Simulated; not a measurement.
# Mo5S10, revPBE +U: a self-consistent calculation at fixed positions

Program: an electronic-structure code (development build), plane waves with its own PAW datasets. The cell is a slab in vacuum. It was generated, and needn't be a real material.

## Input

Lengths are in Å, energies in eV and positions fractional. Keys for the starting density, mixing and convergence are left out.

```yaml
crystal:
  lattice:
    - [8.411809, 0.0, 0.0]
    - [1.811041, 6.143725, 0.0]
    - [0.0, 0.0, 12.817885]
  atoms:
    - { symbol: Mo, position: [0.815033, 0.996516, 0.040869], spin: 2.0 }
    - { symbol: Mo, position: [0.453516, 0.055165, 0.107819], spin: 2.0 }
    - { symbol: Mo, position: [0.073338, 0.051134, 0.166628], spin: 2.0 }
    - { symbol: Mo, position: [0.731946, 0.041524, 0.288967], spin: 2.0 }
    - { symbol: Mo, position: [0.397166, 0.052962, 0.384577], spin: 2.0 }
    - { symbol: S, position: [0.944847, 0.290309, 0.043934], spin: 0.0 }
    - { symbol: S, position: [0.626793, 0.256877, 0.125237], spin: 0.0 }
    - { symbol: S, position: [0.266977, 0.31631, 0.231183], spin: 0.0 }
    - { symbol: S, position: [0.869042, 0.269528, 0.309622], spin: 0.0 }
    - { symbol: S, position: [0.566867, 0.301483, 0.395401], spin: 0.0 }
    - { symbol: S, position: [0.849486, 0.786821, 0.390525], spin: 0.0 }
    - { symbol: S, position: [0.332647, 0.757883, 0.096876], spin: 0.0 }
    - { symbol: S, position: [0.955122, 0.801961, 0.156471], spin: 0.0 }
    - { symbol: S, position: [0.585677, 0.738545, 0.251621], spin: 0.0 }
    - { symbol: S, position: [0.252532, 0.77087, 0.343728], spin: 0.0 }
kpoints:
  mp_grid: { grid: [3, 3, 1], shift: [0.5, 0.0, 0.0] }
magnetization:
  spin_polarized: true
scf:
  occupations: { method: fermi_dirac }
hamiltonian:
  pseudopotentials: { kind: paw }
  xc: revpbe
  hubbard:
    projectors: all-electron-ortho-atomic
    sites: [{ species: Mo, l: d, u: 2.32, j: 0.42 }]
basis:
  ecutwfc: 420
```

## Result

- Free energy: -33836.2125 eV per cell, -2255.7475 eV per atom (its zero depends on the PAW datasets)
- Energy extrapolated to zero smearing: -33836.0759 eV per cell
- Valence electrons: 130
- k-points at the start of the run: 5
- Spin: collinear
- Total spin moment of the cell: about 3.2 μB

Electrons near each atom are the smooth valence density's integral over a sphere (radii in Å: Mo 1.40, S 1.32). The spheres may overlap, only waves up to 11 Å⁻¹ are summed, and the values aren't ionic charges. The spin moments are the program's own, from other spheres that don't overlap.

| Atom | Electrons | Spin moment, μB |
|---|---|---|
| Mo 1 | 13.06 | -0.84 |
| Mo 2 | 12.60 | 1.54 |
| Mo 3 | 12.84 | 0.51 |
| Mo 4 | 13.23 | -0.30 |
| Mo 5 | 12.31 | 2.06 |
| S 6 | 5.40 | -0.01 |
| S 7 | 5.71 | -0.04 |
| S 8 | 5.19 | -0.14 |
| S 9 | 5.47 | -0.02 |
| S 10 | 5.40 | -0.07 |
| S 11 | 5.39 | 0.02 |
| S 12 | 5.22 | -0.21 |
| S 13 | 5.97 | 0.00 |
| S 14 | 5.09 | -0.27 |
| S 15 | 5.08 | -0.30 |

Long-wave Fourier components of the smooth valence density, as its integral over the cell times exp(-iG·r), in electrons:

| h k l | d, Å | Re | Im |
|---|---|---|---|
| 0 0 1 | 12.818 | 20.6 | -88.0 |
| 1 0 0 | 8.069 | -6.76 | 12.3 |
| 1 0 1 | 6.828 | 16.8 | 10.9 |
| 1 0 -1 | 6.828 | 6.22 | -0.60 |
| 0 0 2 | 6.409 | -11.4 | -10.8 |
| 0 1 0 | 6.144 | 54.3 | -14.1 |
| 1 1 0 | 5.731 | 2.07 | 12.6 |
| 0 1 1 | 5.540 | 4.99 | -39.5 |
| 0 1 -1 | 5.540 | 22.8 | 31.4 |
| 1 1 1 | 5.232 | 15.5 | 0.06 |
| 1 1 -1 | 5.232 | 2.02 | 1.99 |
| 1 0 2 | 5.018 | -4.21 | -7.82 |
| 1 0 -2 | 5.018 | 3.33 | 12.2 |
| 0 1 2 | 4.435 | -3.41 | -8.93 |

This state isn't known to be the ground state.
